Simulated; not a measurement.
# Pb2S2, PBE: a self-consistent calculation at fixed positions

Program: an electronic-structure code (development build), plane waves with its own PAW datasets. The cell is strained, with displaced atoms. It was generated, and needn't be a real material.

## Input

Lengths are in Å, energies in eV and positions fractional. Keys for the starting density, mixing and convergence are left out.

```yaml
crystal:
  lattice:
    - [-2.995115, 0.038268, 2.937463]
    - [2.990492, -0.012549, 2.93284]
    - [-0.050817, 6.115931, 0.025718]
  atoms:
    - { symbol: Pb, position: [0.007538, 0.994698, 0.984361], spin: 0.25 }
    - { symbol: Pb, position: [0.509456, 0.506886, 0.507236], spin: 0.25 }
    - { symbol: S, position: [0.010419, 0.008672, 0.505598], spin: 0.25 }
    - { symbol: S, position: [0.493238, 0.498454, 0.983531], spin: 0.25 }
kpoints:
  mp_grid: { grid: [4, 4, 3], shift: [0.5, 0.0, 0.5] }
magnetization:
  spin_polarized: true
scf:
  occupations: { method: fermi_dirac, width: 0.048 }
hamiltonian:
  pseudopotentials: { kind: paw }
  xc: pbe
basis:
  ecutwfc: 420
total_charge: 1.0
```

## Result

- Free energy: -25626.3645 eV per cell, -6406.5911 eV per atom (its zero depends on the PAW datasets)
- Energy extrapolated to zero smearing: -25626.3546 eV per cell
- Valence electrons: 39
- k-points at the start of the run: 24
- Spin: collinear, with every site's spin moment under 0.01 μB

Electrons near each atom are the smooth valence density's integral over a sphere (radii in Å: Pb 1.40, S 1.32). The spheres may overlap, only waves up to 11 Å⁻¹ are summed, and the values aren't ionic charges.

| Atom | Electrons |
|---|---|
| Pb 1 | 11.71 |
| Pb 2 | 11.71 |
| S 3 | 5.08 |
| S 4 | 5.08 |

Long-wave Fourier components of the smooth valence density, as its integral over the cell times exp(-iG·r), in electrons:

| h k l | d, Å | Re | Im |
|---|---|---|---|
| 0 0 1 | 6.115 | -0.07 | 2.35 |
| 1 0 0 | 4.194 | 0.00 | -0.31 |
| 0 1 0 | 4.188 | 0.00 | 0.49 |
| 1 0 1 | 3.488 | 10.5 | -0.60 |
| 0 1 -1 | 3.464 | 10.5 | -0.17 |
| 0 1 1 | 3.446 | 10.4 | 0.28 |
| 1 0 -1 | 3.430 | 10.3 | -1.04 |
| 0 0 2 | 3.058 | 20.3 | 1.16 |
| 1 -1 0 | 2.993 | 20.0 | -0.65 |
| 1 1 0 | 2.935 | 19.5 | -1.01 |
| 1 -1 1 | 2.706 | -0.01 | 0.93 |
| 1 -1 -1 | 2.670 | -0.10 | -1.56 |
| 1 1 1 | 2.655 | 0.05 | 2.15 |
| 1 1 -1 | 2.637 | -0.03 | -0.29 |

This state isn't known to be the ground state.
